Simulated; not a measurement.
# Mn6Sn2, PBEsol: a self-consistent calculation at fixed positions

Program: an electronic-structure code (development build), plane waves with its own PAW datasets. The cell is a known structure type with other elements put in, at an estimated volume. It was generated, and needn't be a real material.

## Input

Lengths are in Å, energies in eV and positions fractional. Keys for the starting density, mixing and convergence are left out.

```yaml
crystal:
  lattice:
    - [5.71689751, 0.0, 0.0]
    - [-2.85844875, 4.95097969, 0.0]
    - [0.0, 0.0, 4.57331743]
  atoms:
    - { symbol: Mn, position: [0.84, 0.68, 0.25] }
    - { symbol: Mn, position: [0.16, 0.84, 0.75] }
    - { symbol: Mn, position: [0.32, 0.16, 0.25] }
    - { symbol: Mn, position: [0.16, 0.32, 0.75] }
    - { symbol: Mn, position: [0.84, 0.16, 0.25] }
    - { symbol: Mn, position: [0.68, 0.84, 0.75] }
    - { symbol: Sn, position: [0.3333, 0.6667, 0.25] }
    - { symbol: Sn, position: [0.6666, 0.3333, 0.75] }
kpoints:
  mp_grid: { grid: [4, 4, 4], shift: [0.0, 0.0, 0.5] }
magnetization:
  spin_polarized: false
scf:
  occupations: { method: fermi_dirac }
hamiltonian:
  pseudopotentials: { kind: paw }
  xc: pbesol
basis:
  ecutwfc: 420
```

## Result

- Free energy: -35106.3925 eV per cell, -4388.2991 eV per atom (its zero depends on the PAW datasets)
- Energy extrapolated to zero smearing: -35105.9884 eV per cell
- Valence electrons: 118
- k-points at the start of the run: 14
- Spin: not polarised

Electrons near each atom are the smooth valence density's integral over a sphere (radii in Å: Mn 1.40, Sn 1.40). The spheres may overlap, only waves up to 11 Å⁻¹ are summed, and the values aren't ionic charges.

| Atom | Electrons |
|---|---|
| Mn 1 | 14.34 |
| Mn 2 | 14.34 |
| Mn 3 | 14.34 |
| Mn 4 | 14.34 |
| Mn 5 | 14.33 |
| Mn 6 | 14.33 |
| Sn 7 | 12.38 |
| Sn 8 | 12.38 |

Long-wave Fourier components of the smooth valence density, as its integral over the cell times exp(-iG·r), in electrons:

| h k l | d, Å | Re | Im |
|---|---|---|---|
| 0 1 0 | 4.951 | 5.64 | 0.00 |
| 1 0 0 | 4.951 | 5.63 | 0.00 |
| 1 -1 0 | 4.951 | 5.63 | 0.00 |
| 0 1 1 | 3.359 | -1.91 | 0.00 |
| 0 1 -1 | 3.359 | 1.91 | 0.00 |
| 1 0 1 | 3.359 | 1.92 | 0.00 |
| 1 0 -1 | 3.359 | -1.92 | 0.00 |
| 1 -1 1 | 3.359 | -1.92 | 0.00 |
| 1 -1 -1 | 3.359 | 1.92 | 0.00 |
| 1 1 0 | 2.858 | -4.15 | 0.00 |
| 1 -2 0 | 2.858 | -4.15 | 0.00 |
| 2 -1 0 | 2.858 | -4.15 | 0.01 |
| 0 2 0 | 2.475 | -33.7 | 0.00 |
| 2 0 0 | 2.475 | -33.6 | 0.00 |

This state isn't known to be the ground state.
